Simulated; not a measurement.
# CuMn3N, a composed functional: a self-consistent calculation at fixed positions

Program: an electronic-structure code (development build), plane waves with its own PAW datasets. The cell is a known structure type with other elements put in, at an estimated volume. It was generated, and needn't be a real material.

## Input

Lengths are in Å, energies in eV and positions fractional. Keys for the starting density, mixing and convergence are left out.

```yaml
crystal:
  lattice:
    - [3.908583, 0.0, 0.0]
    - [0.0, 3.908583, 0.0]
    - [0.0, 0.0, 3.908583]
  atoms:
    - { symbol: Cu, position: [0.0, 0.0, 0.0], spin: 1.0 }
    - { symbol: Mn, position: [0.0, 0.5, 0.5], spin: 4.5 }
    - { symbol: Mn, position: [0.5, 0.0, 0.5], spin: 4.5 }
    - { symbol: Mn, position: [0.5, 0.5, 0.0], spin: 4.5 }
    - { symbol: "N", position: [0.5, 0.5, 0.5] }
kpoints:
  mp_grid: { grid: [5, 5, 5], shift: [0, 0, 0] }
magnetization:
  spin_polarized: true
scf:
  occupations: { method: fermi_dirac }
hamiltonian:
  pseudopotentials: { kind: paw }
  xc: { exchange: pbe, correlation: pbe, exx: { coeff: 0.406 } }
basis:
  ecutwfc: 420
```

## Result

- Free energy: -18703.5144 eV per cell, -3740.7029 eV per atom (its zero depends on the PAW datasets)
- Energy extrapolated to zero smearing: -18703.5105 eV per cell
- Valence electrons: 69
- k-points at the start of the run: 10
- Spin: collinear
- Total spin moment of the cell: about 11.2 μB

Electrons near each atom are the smooth valence density's integral over a sphere (radii in Å: Cu 1.40, Mn 1.40, N 1.02). The spheres may overlap, only waves up to 11 Å⁻¹ are summed, and the values aren't ionic charges. The spin moments are the program's own, from other spheres that don't overlap.

| Atom | Electrons | Spin moment, μB |
|---|---|---|
| Cu 1 | 18.72 | -0.14 |
| Mn 2 | 14.76 | 3.53 |
| Mn 3 | 14.76 | 3.53 |
| Mn 4 | 14.76 | 3.53 |
| N 5 | 5.30 | -0.17 |

Long-wave Fourier components of the smooth valence density, as its integral over the cell times exp(-iG·r), in electrons:

| h k l | d, Å | Re | Im |
|---|---|---|---|
| 0 0 1 | 3.909 | 0.41 | 0.00 |
| 0 1 0 | 3.909 | 0.41 | 0.00 |
| 1 0 0 | 3.909 | 0.41 | 0.00 |
| 0 1 1 | 2.764 | 7.43 | 0.00 |
| 0 1 -1 | 2.764 | 7.43 | 0.00 |
| 1 0 1 | 2.764 | 7.43 | 0.00 |
| 1 0 -1 | 2.764 | 7.43 | 0.00 |
| 1 1 0 | 2.764 | 7.43 | 0.00 |
| 1 -1 0 | 2.764 | 7.43 | 0.00 |
| 1 1 1 | 2.257 | 35.1 | 0.00 |
| 1 1 -1 | 2.257 | 35.1 | 0.00 |
| 1 -1 1 | 2.257 | 35.1 | 0.00 |
| 1 -1 -1 | 2.257 | 35.1 | 0.00 |
| 0 0 2 | 1.954 | 35.3 | 0.00 |

This state isn't known to be the ground state.
